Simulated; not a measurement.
# Sb10As4S8Be2Ti2, r2SCAN: a self-consistent calculation at fixed positions

Program: an electronic-structure code (development build), plane waves with its own PAW datasets. The cell is a stack of two films. It was generated, and needn't be a real material.

## Input

Lengths are in Å, energies in eV and positions fractional. Keys for the starting density, mixing and convergence are left out.

```yaml
crystal:
  lattice:
    - [9.88757, -0.069712, 0.154641]
    - [0.304416, 3.834317, 0.020138]
    - [0.243641, 0.061077, 15.579439]
  atoms:
    - { symbol: Sb, position: [0.358913, 0.037306, 0.089935] }
    - { symbol: Sb, position: [0.338675, 0.551914, 0.459703] }
    - { symbol: Sb, position: [0.697352, 0.848613, 0.283862] }
    - { symbol: Sb, position: [0.689999, 0.411976, 0.662197] }
    - { symbol: Sb, position: [0.114435, 0.664559, 0.275328] }
    - { symbol: Sb, position: [0.131049, 0.136086, 0.639854] }
    - { symbol: Sb, position: [0.930475, 0.253325, 0.109157] }
    - { symbol: Sb, position: [0.921626, 0.745339, 0.478897] }
    - { symbol: As, position: [0.505045, 0.504169, 0.101561] }
    - { symbol: As, position: [0.503104, 0.967837, 0.467517] }
    - { symbol: As, position: [0.543359, 0.474796, 0.271178] }
    - { symbol: As, position: [0.525405, 0.954449, 0.645712] }
    - { symbol: S, position: [0.290084, 0.089875, 0.25566] }
    - { symbol: S, position: [0.281619, 0.592372, 0.629603] }
    - { symbol: S, position: [0.753084, 0.843666, 0.126352] }
    - { symbol: S, position: [0.75064, 0.336048, 0.490968] }
    - { symbol: S, position: [0.119468, 0.660531, 0.103393] }
    - { symbol: S, position: [0.102616, 0.172162, 0.480322] }
    - { symbol: S, position: [0.932994, 0.242661, 0.268863] }
    - { symbol: S, position: [0.93263, 0.765933, 0.644521] }
    - { symbol: Sb, position: [0.79799, 0.053021, 0.874252] }
    - { symbol: Sb, position: [0.292257, 0.587923, 0.814611] }
    - { symbol: Be, position: [0.293626, 0.097976, 0.867952] }
    - { symbol: Be, position: [0.797384, 0.58274, 0.813355] }
    - { symbol: Ti, position: [0.554262, 0.608484, 0.934954] }
    - { symbol: Ti, position: [0.053741, 0.573225, 0.933414] }
kpoints:
  mp_grid: { grid: [2, 5, 2], shift: [0.5, 0.0, 0.0] }
magnetization:
  spin_polarized: false
scf:
  occupations: { method: fermi_dirac }
  lower_state_search: "off"
hamiltonian:
  pseudopotentials: { kind: paw }
  xc: r2scan
basis:
  ecutwfc: 500
```

## Result

- Free energy: -96881.4776 eV per cell, -3726.2107 eV per atom (its zero depends on the PAW datasets)
- Energy extrapolated to zero smearing: -96881.2368 eV per cell
- Valence electrons: 286
- k-points at the start of the run: 10
- Spin: not polarised

Electrons near each atom are the smooth valence density's integral over a sphere (radii in Å: Sb 1.40, As 1.40, S 1.32, Be 1.31, Ti 1.40). The spheres may overlap, only waves up to 11 Å⁻¹ are summed, and the values aren't ionic charges.

| Atom | Electrons |
|---|---|
| Sb 1 | 13.25 |
| Sb 2 | 13.16 |
| Sb 3 | 13.35 |
| Sb 4 | 13.13 |
| Sb 5 | 13.04 |
| Sb 6 | 13.18 |
| Sb 7 | 13.10 |
| Sb 8 | 13.09 |
| As 9 | 14.38 |
| As 10 | 14.11 |
| As 11 | 14.34 |
| As 12 | 14.07 |
| S 13 | 5.35 |
| S 14 | 5.50 |
| S 15 | 5.41 |
| S 16 | 5.37 |
| S 17 | 5.40 |
| S 18 | 5.43 |
| S 19 | 5.43 |
| S 20 | 5.38 |
| Sb 21 | 13.37 |
| Sb 22 | 13.42 |
| Be 23 | 2.22 |
| Be 24 | 2.18 |
| Ti 25 | 10.39 |
| Ti 26 | 10.37 |

Long-wave Fourier components of the smooth valence density, as its integral over the cell times exp(-iG·r), in electrons:

| h k l | d, Å | Re | Im |
|---|---|---|---|
| 0 0 1 | 15.573 | -12.7 | -17.4 |
| 1 0 0 | 9.859 | -20.6 | 1.02 |
| 1 0 1 | 8.447 | 5.52 | 5.50 |
| 1 0 -1 | 8.217 | 1.46 | -2.71 |
| 0 0 2 | 7.787 | 2.95 | -23.5 |
| 1 0 2 | 6.204 | -2.33 | 0.00 |
| 1 0 -2 | 6.022 | 4.54 | -11.7 |
| 0 0 3 | 5.191 | -9.70 | 15.7 |
| 2 0 0 | 4.929 | 20.3 | -5.25 |
| 2 0 1 | 4.741 | 1.86 | -14.4 |
| 2 0 -1 | 4.659 | -0.31 | 32.2 |
| 1 0 3 | 4.652 | -23.9 | 19.6 |
| 1 0 -3 | 4.536 | 11.2 | -4.69 |
| 2 0 2 | 4.224 | 23.3 | 11.3 |

This state isn't known to be the ground state.
